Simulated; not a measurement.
# Sn8, r2SCAN: a self-consistent calculation at fixed positions

Program: an electronic-structure code (development build), plane waves with its own PAW datasets. The cell is strained, with displaced atoms. It was generated, and needn't be a real material.

## Input

Lengths are in Å, energies in eV and positions fractional. Keys for the starting density, mixing and convergence are left out.

```yaml
crystal:
  lattice:
    - [-2.820918, 2.889989, 4.732618]
    - [5.884165, -5.930927, 3.395336]
    - [2.953435, 3.037398, -1.586637]
  atoms:
    - { symbol: Sn, position: [0.096191, 0.418844, 0.239276] }
    - { symbol: Sn, position: [0.064302, 0.90617, 0.27318] }
    - { symbol: Sn, position: [0.554319, 0.666696, 0.243143] }
    - { symbol: Sn, position: [0.540268, 0.152387, 0.22804] }
    - { symbol: Sn, position: [0.400667, 0.834261, 0.704604] }
    - { symbol: Sn, position: [0.451857, 0.326657, 0.728008] }
    - { symbol: Sn, position: [0.915211, 0.103663, 0.809819] }
    - { symbol: Sn, position: [0.942202, 0.570462, 0.740916] }
kpoints:
  mp_grid: { grid: [3, 2, 4], shift: [0.5, 0.5, 0.0] }
magnetization:
  spin_polarized: false
scf:
  occupations: { method: fermi_dirac }
  lower_state_search: "off"
hamiltonian:
  pseudopotentials: { kind: paw }
  xc: r2scan
basis:
  ecutwfc: 500
```

## Result

- Free energy: -48307.5241 eV per cell, -6038.4405 eV per atom (its zero depends on the PAW datasets)
- Energy extrapolated to zero smearing: -48307.4465 eV per cell
- Valence electrons: 112
- k-points at the start of the run: 12
- Spin: not polarised

Electrons near each atom are the smooth valence density's integral over a sphere (radii in Å: Sn 1.40). The spheres may overlap, only waves up to 11 Å⁻¹ are summed, and the values aren't ionic charges.

| Atom | Electrons |
|---|---|
| Sn 1 | 12.23 |
| Sn 2 | 12.18 |
| Sn 3 | 12.15 |
| Sn 4 | 12.20 |
| Sn 5 | 12.23 |
| Sn 6 | 12.19 |
| Sn 7 | 12.14 |
| Sn 8 | 12.17 |

Long-wave Fourier components of the smooth valence density, as its integral over the cell times exp(-iG·r), in electrons:

| h k l | d, Å | Re | Im |
|---|---|---|---|
| 0 1 0 | 8.295 | -0.42 | -1.08 |
| 1 -1 0 | 5.718 | -4.90 | -0.43 |
| 1 0 0 | 5.601 | -1.61 | -4.60 |
| 0 0 1 | 4.244 | -0.08 | -1.02 |
| 0 1 -1 | 4.224 | -1.63 | -4.08 |
| 0 2 0 | 4.147 | -0.96 | -0.77 |
| 1 -2 0 | 4.139 | 4.58 | -1.19 |
| 1 0 -1 | 4.057 | 7.19 | 2.62 |
| 1 1 0 | 4.008 | 0.83 | 1.83 |
| 1 -1 -1 | 3.689 | -0.83 | 10.5 |
| 1 1 -1 | 3.602 | -1.08 | -2.09 |
| 0 1 1 | 3.449 | 4.02 | -6.49 |
| 0 2 -1 | 3.417 | 1.83 | -6.18 |
| 1 -1 1 | 3.182 | 3.45 | -1.20 |

This state isn't known to be the ground state.
